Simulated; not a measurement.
# SiCo2Fe, a composed functional: a self-consistent calculation at fixed positions

Program: an electronic-structure code (development build), plane waves with its own PAW datasets. The cell is a known structure type with other elements put in, then strained and with its atoms displaced. It was generated, and needn't be a real material.

## Input

Lengths are in Å, energies in eV and positions fractional. Keys for the starting density, mixing and convergence are left out.

```yaml
crystal:
  lattice:
    - [-0.012382, 2.82654, 2.800109]
    - [2.819013, -0.005059, 2.792786]
    - [2.848807, 2.849011, -0.034854]
  atoms:
    - { symbol: Si, position: [0.51496, 0.477177, 0.525649] }
    - { symbol: Co, position: [0.258723, 0.178069, 0.285892] }
    - { symbol: Co, position: [0.740205, 0.835296, 0.731759] }
    - { symbol: Fe, position: [0.983572, 0.023544, 0.966708] }
kpoints:
  mp_grid: { grid: [6, 6, 5], shift: [0.5, 0.0, 0.0] }
magnetization:
  spin_polarized: false
scf:
  occupations: { method: fermi_dirac, width: 0.0411 }
  lower_state_search: "off"
hamiltonian:
  pseudopotentials: { kind: paw }
  xc: { exchange: { pbe: 0.86, b88: 0.14 }, correlation: pbesol }
basis:
  ecutwfc: 420
```

## Result

- Free energy: -15388.0749 eV per cell, -3847.0187 eV per atom (its zero depends on the PAW datasets)
- Energy extrapolated to zero smearing: -15388.0423 eV per cell
- Valence electrons: 54
- k-points at the start of the run: 90
- Spin: not polarised

Electrons near each atom are the smooth valence density's integral over a sphere (radii in Å: Si 1.40, Co 1.39, Fe 1.40). The spheres may overlap, only waves up to 11 Å⁻¹ are summed, and the values aren't ionic charges.

| Atom | Electrons |
|---|---|
| Si 1 | 3.95 |
| Co 2 | 17.18 |
| Co 3 | 17.29 |
| Fe 4 | 16.15 |

Long-wave Fourier components of the smooth valence density, as the integral over the cell of the density times exp(-iG·r), in electrons:

| h k l | d, Å | Re | Im |
|---|---|---|---|
| 0 0 1 | 3.303 | 5.94 | 3.00 |
| 1 0 0 | 3.268 | 9.06 | 1.37 |
| 0 1 0 | 3.257 | 23.1 | -2.51 |
| 1 1 1 | 3.249 | 3.58 | 2.77 |
| 1 0 1 | 2.840 | -12.4 | 4.43 |
| 0 1 1 | 2.840 | -11.1 | 2.96 |
| 1 1 0 | 2.813 | -10.2 | 0.42 |
| 1 1 2 | 2.014 | 26.9 | 0.21 |
| 1 0 -1 | 2.014 | 27.5 | 0.24 |
| 0 1 -1 | 2.009 | 22.9 | -2.72 |
| 1 -1 0 | 2.002 | 24.3 | 2.82 |
| 2 1 1 | 1.989 | 26.6 | 0.50 |
| 1 2 1 | 1.984 | 21.8 | -1.72 |
| 0 1 2 | 1.722 | 4.41 | 2.29 |

This state isn't known to be the ground state. Spin polarisation was switched off, and a magnetic state may lie much lower.
